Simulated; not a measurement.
# Cu4Si2N2S8, a composed functional: a self-consistent calculation at fixed positions

Program: an electronic-structure code (development build), plane waves with its own PAW datasets. The cell is a known structure type with other elements put in, at an estimated volume. It was generated, and needn't be a real material.

## Input

Lengths are in Å, energies in eV and positions fractional. Keys for the starting density, mixing and convergence are left out.

```yaml
crystal:
  lattice:
    - [7.373251, 0.0, 0.0]
    - [0.0, 6.286226, 0.0]
    - [0.0, 0.0, 6.023975]
  atoms:
    - { symbol: Cu, position: [0.25258, 0.17753, 0.4935] }
    - { symbol: Cu, position: [0.24742, 0.82247, 0.9935] }
    - { symbol: Cu, position: [0.74742, 0.17753, 0.4935] }
    - { symbol: Cu, position: [0.75258, 0.82247, 0.9935] }
    - { symbol: Si, position: [0.0, 0.3227, 0.0001] }
    - { symbol: Si, position: [0.5, 0.6773, 0.5001] }
    - { symbol: "N", position: [0.0, 0.6544, 0.5008] }
    - { symbol: "N", position: [0.5, 0.3456, 0.0008] }
    - { symbol: S, position: [0.2286, 0.1643, 0.121] }
    - { symbol: S, position: [0.2714, 0.8357, 0.621] }
    - { symbol: S, position: [0.7714, 0.1643, 0.121] }
    - { symbol: S, position: [0.7286, 0.8357, 0.621] }
    - { symbol: S, position: [0.0, 0.3083, 0.6574] }
    - { symbol: S, position: [0.5, 0.6917, 0.1574] }
    - { symbol: S, position: [0.0, 0.6368, 0.1078] }
    - { symbol: S, position: [0.5, 0.3632, 0.6078] }
kpoints:
  mp_grid: { grid: [3, 3, 3], shift: [0.5, 0.0, 0.5] }
magnetization:
  spin_polarized: false
scf:
  occupations: { method: gaussian, width: 0.0262 }
  lower_state_search: "off"
hamiltonian:
  pseudopotentials: { kind: paw }
  xc: { exchange: slater, correlation: pbe }
basis:
  ecutwfc: 420
```

## Result

- Free energy: -34837.2802 eV per cell, -2177.3300 eV per atom (its zero depends on the PAW datasets)
- Energy extrapolated to zero smearing: -34837.2772 eV per cell
- Valence electrons: 142
- k-points at the start of the run: 8
- Spin: not polarised

Electrons near each atom are the smooth valence density's integral over a sphere (radii in Å: Cu 1.40, Si 1.40, N 1.02, S 1.32). The spheres may overlap, only waves up to 11 Å⁻¹ are summed, and the values aren't ionic charges.

| Atom | Electrons |
|---|---|
| Cu 1 | 18.85 |
| Cu 2 | 18.85 |
| Cu 3 | 18.85 |
| Cu 4 | 18.85 |
| Si 5 | 4.39 |
| Si 6 | 4.39 |
| N 7 | 4.15 |
| N 8 | 4.15 |
| S 9 | 5.40 |
| S 10 | 5.40 |
| S 11 | 5.40 |
| S 12 | 5.40 |
| S 13 | 5.42 |
| S 14 | 5.42 |
| S 15 | 5.40 |
| S 16 | 5.40 |

Long-wave Fourier components of the smooth valence density, as its integral over the cell times exp(-iG·r), in electrons:

| h k l | d, Å | Re | Im |
|---|---|---|---|
| 0 1 0 | 6.286 | 23.6 | 0.00 |
| 1 1 0 | 4.784 | 0.00 | 0.26 |
| 1 -1 0 | 4.784 | 0.00 | -0.26 |
| 1 0 1 | 4.665 | 0.87 | 0.26 |
| 1 0 -1 | 4.665 | 0.87 | -0.26 |
| 0 1 1 | 4.349 | -1.90 | 47.7 |
| 0 1 -1 | 4.349 | 1.90 | 47.7 |
| 1 1 1 | 3.746 | 1.76 | 0.05 |
| 1 1 -1 | 3.746 | 1.76 | -0.05 |
| 1 -1 1 | 3.746 | 1.76 | 0.05 |
| 1 -1 -1 | 3.746 | 1.76 | -0.05 |
| 2 0 0 | 3.687 | -51.9 | 0.00 |
| 2 1 0 | 3.180 | -42.0 | 0.00 |
| 2 -1 0 | 3.180 | -42.0 | 0.00 |

This state isn't known to be the ground state.
